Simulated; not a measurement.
# Be2H2, PBE: a self-consistent calculation at fixed positions

Program: an electronic-structure code (development build), plane waves with its own PAW datasets. The cell is a known structure type with other elements put in, then strained and with its atoms displaced. It was generated, and needn't be a real material.

## Input

Lengths are in Å, energies in eV and positions fractional. Keys for the starting density, mixing and convergence are left out.

```yaml
crystal:
  lattice:
    - [2.501219, 0.060662, -0.04429]
    - [-1.198075, 2.347461, 0.107891]
    - [-0.071855, 0.16063, 4.357537]
  atoms:
    - { symbol: Be, position: [0.296652, 0.669801, 0.997882] }
    - { symbol: Be, position: [0.697811, 0.373549, 0.494533] }
    - { symbol: H, position: [0.328429, 0.675682, 0.367453] }
    - { symbol: H, position: [0.641893, 0.304557, 0.876202] }
kpoints:
  mp_grid: { grid: [8, 7, 4], shift: [0.0, 0.5, 0.0] }
magnetization:
  spin_polarized: false
scf:
  occupations: { method: fermi_dirac }
  lower_state_search: "off"
hamiltonian:
  pseudopotentials: { kind: paw }
  xc: pbe
basis:
  ecutwfc: 420
```

## Result

- Free energy: -214.9989 eV per cell, -53.7497 eV per atom (its zero depends on the PAW datasets)
- Energy extrapolated to zero smearing: -214.9852 eV per cell
- Valence electrons: 6
- k-points at the start of the run: 114
- Spin: not polarised

Electrons near each atom are the smooth valence density's integral over a sphere (radii in Å: Be 1.31, H 0.66). The spheres may overlap, only waves up to 11 Å⁻¹ are summed, and the values aren't ionic charges.

| Atom | Electrons |
|---|---|
| Be 1 | 2.12 |
| Be 2 | 2.12 |
| H 3 | 0.74 |
| H 4 | 0.73 |

Long-wave Fourier components of the smooth valence density, as its integral over the cell times exp(-iG·r), in electrons:

| h k l | d, Å | Re | Im |
|---|---|---|---|
| 0 0 1 | 4.347 | 0.03 | -0.06 |
| 0 1 0 | 2.371 | -0.67 | 0.02 |
| 1 0 0 | 2.255 | -0.62 | -0.06 |
| 0 0 2 | 2.173 | 0.15 | 0.95 |
| 1 -1 0 | 2.167 | -0.63 | -0.03 |
| 0 1 1 | 2.149 | 0.72 | -0.39 |
| 0 1 -1 | 2.019 | -0.54 | -0.61 |
| 1 0 1 | 2.004 | -0.61 | 0.43 |
| 1 0 -1 | 2.000 | 0.47 | 0.53 |
| 1 -1 -1 | 1.993 | -0.56 | -0.50 |
| 1 -1 1 | 1.891 | 0.51 | -0.51 |
| 0 1 2 | 1.665 | 0.07 | -0.32 |
| 1 -1 -2 | 1.588 | 0.06 | 0.29 |
| 1 0 2 | 1.567 | 0.06 | -0.28 |

This state isn't known to be the ground state.
